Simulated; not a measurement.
# Ru2, a composed functional: a self-consistent calculation at fixed positions

Program: an electronic-structure code (development build), plane waves with its own PAW datasets. The system is an isolated atom, molecule or cluster in a periodic box.

## Input

Lengths are in Å, energies in eV and positions fractional. Keys for the starting density, mixing and convergence are left out.

```yaml
crystal:
  lattice:
    - [12.857862, 0.0, 0.0]
    - [0.0, 12.045518, 0.0]
    - [0.0, 0.0, 14.228535]
  atoms:
    - { symbol: Ru, position: [0.722125, 0.385146, 0.929801] }
    - { symbol: Ru, position: [0.813948, 0.553429, 0.114656] }
kpoints:
  mp_grid: { grid: [1, 1, 1], shift: [0.0, 0.0, 0.0] }
magnetization:
  spin_polarized: false
scf:
  occupations: { method: fermi_dirac, width: 0.0782 }
  lower_state_search: "off"
hamiltonian:
  pseudopotentials: { kind: paw }
  xc: { exchange: r2scan, correlation: pbe }
basis:
  ecutwfc: 500
```

## Result

- Free energy: -11763.1610 eV per cell, -5881.5805 eV per atom (its zero depends on the PAW datasets)
- Energy extrapolated to zero smearing: -11762.9755 eV per cell
- Valence electrons: 32
- k-points at the start of the run: 1
- Spin: not polarised

Electrons near each atom are the smooth valence density's integral over a sphere (radii in Å: Ru 1.40). The spheres may overlap, only waves up to 11 Å⁻¹ are summed, and the values aren't ionic charges.

| Atom | Electrons |
|---|---|
| Ru 1 | 14.57 |
| Ru 2 | 14.57 |

Long-wave Fourier components of the smooth valence density, as its integral over the cell times exp(-iG·r), in electrons:

| h k l | d, Å | Re | Im |
|---|---|---|---|
| 0 0 1 | 14.229 | 25.9 | -3.64 |
| 1 0 0 | 12.858 | 3.37 | 29.6 |
| 0 1 0 | 12.046 | -26.2 | -5.12 |
| 1 0 1 | 9.540 | 4.91 | 19.0 |
| 1 0 -1 | 9.540 | -0.76 | 29.0 |
| 0 1 1 | 9.194 | -13.5 | -0.72 |
| 0 1 -1 | 9.194 | -28.5 | -9.83 |
| 1 1 0 | 8.791 | 1.64 | -20.5 |
| 1 -1 0 | 8.791 | -8.78 | -27.8 |
| 1 1 1 | 7.479 | -0.32 | -5.24 |
| 1 1 -1 | 7.479 | 6.19 | -27.8 |
| 1 -1 1 | 7.479 | -11.9 | -24.9 |
| 1 -1 -1 | 7.479 | -3.32 | -19.7 |
| 0 0 2 | 7.114 | 11.2 | -3.22 |

This state isn't known to be the ground state.
